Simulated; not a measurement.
# Zn2V4O8, r2SCAN: a self-consistent calculation at fixed positions

Program: an electronic-structure code (development build), plane waves with its own PAW datasets. The cell is strained, with displaced atoms. It was generated, and needn't be a real material.

## Input

Lengths are in Å, energies in eV and positions fractional. Keys for the starting density, mixing and convergence are left out.

```yaml
crystal:
  lattice:
    - [-0.129678, 4.191135, 4.237596]
    - [4.25226, 0.017691, 4.090227]
    - [4.289549, 4.081054, -0.019598]
  atoms:
    - { symbol: Zn, position: [0.001481, 0.998139, 0.005438] }
    - { symbol: Zn, position: [0.245231, 0.265268, 0.253483] }
    - { symbol: V, position: [0.613307, 0.62307, 0.632609] }
    - { symbol: V, position: [0.122582, 0.633912, 0.634704] }
    - { symbol: V, position: [0.641021, 0.633446, 0.11194] }
    - { symbol: V, position: [0.62291, 0.118256, 0.62693] }
    - { symbol: O, position: [0.388358, 0.393803, 0.38506] }
    - { symbol: O, position: [0.401622, 0.85607, 0.868538] }
    - { symbol: O, position: [0.380517, 0.390603, 0.846964] }
    - { symbol: O, position: [0.861957, 0.407132, 0.873222] }
    - { symbol: O, position: [0.839451, 0.375799, 0.383815] }
    - { symbol: O, position: [0.854034, 0.874392, 0.867008] }
    - { symbol: O, position: [0.387324, 0.831724, 0.394905] }
    - { symbol: O, position: [0.861599, 0.870002, 0.415968] }
kpoints:
  mp_grid: { grid: [4, 4, 4], shift: [0.0, 0.0, 0.5] }
magnetization:
  spin_polarized: false
scf:
  occupations: { method: fermi_dirac }
  lower_state_search: "off"
hamiltonian:
  pseudopotentials: { kind: paw }
  xc: r2scan
basis:
  ecutwfc: 500
```

## Result

- Free energy: -22877.4287 eV per cell, -1634.1021 eV per atom (its zero depends on the PAW datasets)
- Energy extrapolated to zero smearing: -22877.2028 eV per cell
- Valence electrons: 124
- k-points at the start of the run: 32
- Spin: not polarised

Electrons near each atom are the smooth valence density's integral over a sphere (radii in Å: Zn 1.40, V 1.40, O 0.95). The spheres may overlap, only waves up to 11 Å⁻¹ are summed, and the values aren't ionic charges.

| Atom | Electrons |
|---|---|
| Zn 1 | 11.69 |
| Zn 2 | 11.60 |
| V 3 | 12.87 |
| V 4 | 12.82 |
| V 5 | 12.99 |
| V 6 | 12.96 |
| O 7 | 5.77 |
| O 8 | 5.77 |
| O 9 | 5.79 |
| O 10 | 5.78 |
| O 11 | 5.77 |
| O 12 | 5.83 |
| O 13 | 5.79 |
| O 14 | 5.78 |

Long-wave Fourier components of the smooth valence density, as the integral over the cell of the density times exp(-iG·r), in electrons:

| h k l | d, Å | Re | Im |
|---|---|---|---|
| 1 0 0 | 5.009 | -7.78 | 8.29 |
| 0 0 1 | 4.835 | -6.38 | 9.04 |
| 1 1 1 | 4.813 | -8.87 | -7.56 |
| 0 1 0 | 4.781 | -7.96 | 9.11 |
| 0 1 1 | 4.332 | -2.94 | 1.16 |
| 1 1 0 | 4.170 | 0.91 | 0.80 |
| 1 0 1 | 4.125 | 1.32 | -0.55 |
| 1 0 -1 | 3.064 | 17.6 | 2.71 |
| 1 -1 0 | 3.019 | 17.4 | 2.47 |
| 2 1 1 | 2.978 | 17.5 | -3.15 |
| 1 1 2 | 2.957 | 17.2 | -1.45 |
| 1 2 1 | 2.948 | 17.1 | -3.95 |
| 0 1 -1 | 2.889 | 17.3 | 0.22 |
| 1 -1 -1 | 2.644 | 17.2 | 16.7 |

This state isn't known to be the ground state.
